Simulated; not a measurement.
# Rh2YSi2, PBE: a self-consistent calculation at fixed positions

Program: an electronic-structure code (development build), plane waves with its own PAW datasets. The cell is strained, with displaced atoms. It was generated, and needn't be a real material.

## Input

Lengths are in Å, energies in eV and positions fractional. Keys for the starting density, mixing and convergence are left out.

```yaml
crystal:
  lattice:
    - [-0.002509, 3.897531, -0.027771]
    - [3.925583, -0.002509, 0.04962]
    - [1.900484, 1.981681, -4.830754]
  atoms:
    - { symbol: Rh, position: [0.778603, 0.219592, 0.504592] }
    - { symbol: Rh, position: [0.230214, 0.743424, 0.524448] }
    - { symbol: "Y", position: [0.018877, 0.007748, 0.010956] }
    - { symbol: Si, position: [0.381313, 0.389047, 0.232362] }
    - { symbol: Si, position: [0.651358, 0.608329, 0.738787] }
kpoints:
  mp_grid: { grid: [5, 5, 4], shift: [0.5, 0.0, 0.0] }
magnetization:
  spin_polarized: false
scf:
  occupations: { method: gaussian, width: 0.1088 }
  lower_state_search: "off"
hamiltonian:
  pseudopotentials: { kind: paw }
  xc: pbe
basis:
  ecutwfc: 420
```

## Result

- Free energy: -17930.3339 eV per cell, -3586.0668 eV per atom (its zero depends on the PAW datasets)
- Energy extrapolated to zero smearing: -17930.3262 eV per cell
- Valence electrons: 53
- k-points at the start of the run: 51
- Spin: not polarised

Electrons near each atom are the smooth valence density's integral over a sphere (radii in Å: Rh 1.40, Y 1.40, Si 1.40). The spheres may overlap, only waves up to 11 Å⁻¹ are summed, and the values aren't ionic charges.

| Atom | Electrons |
|---|---|
| Rh 1 | 16.91 |
| Rh 2 | 16.93 |
| Y 3 | 9.03 |
| Si 4 | 4.09 |
| Si 5 | 4.66 |

Long-wave Fourier components of the smooth valence density, as its integral over the cell times exp(-iG·r), in electrons:

| h k l | d, Å | Re | Im |
|---|---|---|---|
| 0 0 1 | 4.840 | -20.0 | 2.05 |
| 0 1 0 | 3.670 | 5.63 | -0.13 |
| 1 0 1 | 3.633 | 1.48 | -0.91 |
| 0 1 1 | 3.606 | 0.78 | -1.07 |
| 1 0 0 | 3.598 | 7.86 | -0.64 |
| 1 -1 0 | 2.767 | -12.9 | 2.27 |
| 1 1 1 | 2.764 | -13.7 | -1.07 |
| 0 1 -1 | 2.524 | 4.76 | -0.02 |
| 1 0 2 | 2.503 | 5.19 | -1.10 |
| 1 0 -1 | 2.468 | 1.05 | -0.60 |
| 0 1 2 | 2.462 | 8.24 | -0.84 |
| 1 -1 1 | 2.431 | 20.7 | -4.53 |
| 0 0 2 | 2.420 | 19.7 | -3.85 |
| 1 1 0 | 2.408 | 20.9 | 0.87 |

This state isn't known to be the ground state.
